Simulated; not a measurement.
# Bi2Pt4, a composed functional: a self-consistent calculation at fixed positions

Program: an electronic-structure code (development build), plane waves with its own PAW datasets. The cell is a known structure type with other elements put in, then strained and with its atoms displaced. It was generated, and needn't be a real material.

## Input

Lengths are in Å, energies in eV and positions fractional. Keys for the starting density, mixing and convergence are left out.

```yaml
crystal:
  lattice:
    - [-2.404144, 3.585167, 4.149695]
    - [4.755369, 0.021648, -0.049261]
    - [2.437487, 3.632251, -4.172069]
  atoms:
    - { symbol: Bi, position: [0.793853, 0.504278, 0.696395] }
    - { symbol: Bi, position: [0.210783, 0.48071, 0.283295] }
    - { symbol: Pt, position: [0.239675, 0.142435, 0.893672] }
    - { symbol: Pt, position: [0.658826, 0.184033, 0.27043] }
    - { symbol: Pt, position: [0.792405, 0.802642, 0.153346] }
    - { symbol: Pt, position: [0.336804, 0.860642, 0.693282] }
kpoints:
  mp_grid: { grid: [2, 3, 2], shift: [0, 0, 0] }
magnetization:
  spin_polarized: false
scf:
  occupations: { method: gaussian, width: 0.1524 }
hamiltonian:
  pseudopotentials: { kind: paw }
  xc:
    exchange: pbe
    correlation: pbe
    exx: [{ coeff: 0.332, omega: 1.089 }, { coeff: 0.13 }]
basis:
  ecutwfc: 420
```

## Result

The hybrid ran on the mesh above. Its free energy and density were then corrected to a 4×5×4 mesh, by adding the change that a PBE run showed between the two meshes.

- Free energy: -74893.7165 eV per cell, -12482.2861 eV per atom (its zero depends on the PAW datasets)
- Valence electrons: 102
- k-points at the start of the run: 8
- Spin: not polarised

Electrons near each atom are the smooth valence density's integral over a sphere (radii in Å: Bi 1.40, Pt 1.40). The spheres may overlap, only waves up to 11 Å⁻¹ are summed, and the values aren't ionic charges.

| Atom | Electrons |
|---|---|
| Bi 1 | 12.55 |
| Bi 2 | 12.57 |
| Pt 3 | 16.89 |
| Pt 4 | 16.90 |
| Pt 5 | 16.89 |
| Pt 6 | 16.88 |

Long-wave Fourier components of the smooth valence density, as its integral over the cell times exp(-iG·r), in electrons:

| h k l | d, Å | Re | Im |
|---|---|---|---|
| 0 0 1 | 5.454 | 7.04 | -4.34 |
| 1 0 0 | 5.422 | -5.05 | -0.82 |
| 1 -1 -1 | 4.159 | -0.60 | 1.19 |
| 1 0 -1 | 4.136 | -18.0 | -0.24 |
| 0 1 0 | 4.085 | 6.86 | -0.69 |
| 0 1 1 | 3.987 | 4.38 | 1.80 |
| 1 -1 0 | 3.954 | -5.79 | -10.7 |
| 1 0 1 | 3.608 | 25.4 | -3.05 |
| 1 -1 -2 | 2.901 | 20.2 | -3.49 |
| 2 -1 -1 | 2.878 | -12.2 | 6.10 |
| 1 1 0 | 2.841 | -11.9 | -2.49 |
| 0 1 -1 | 2.838 | 12.8 | -5.69 |
| 0 1 2 | 2.741 | 27.6 | -0.02 |
| 0 0 2 | 2.727 | -30.1 | -5.06 |

This state isn't known to be the ground state.
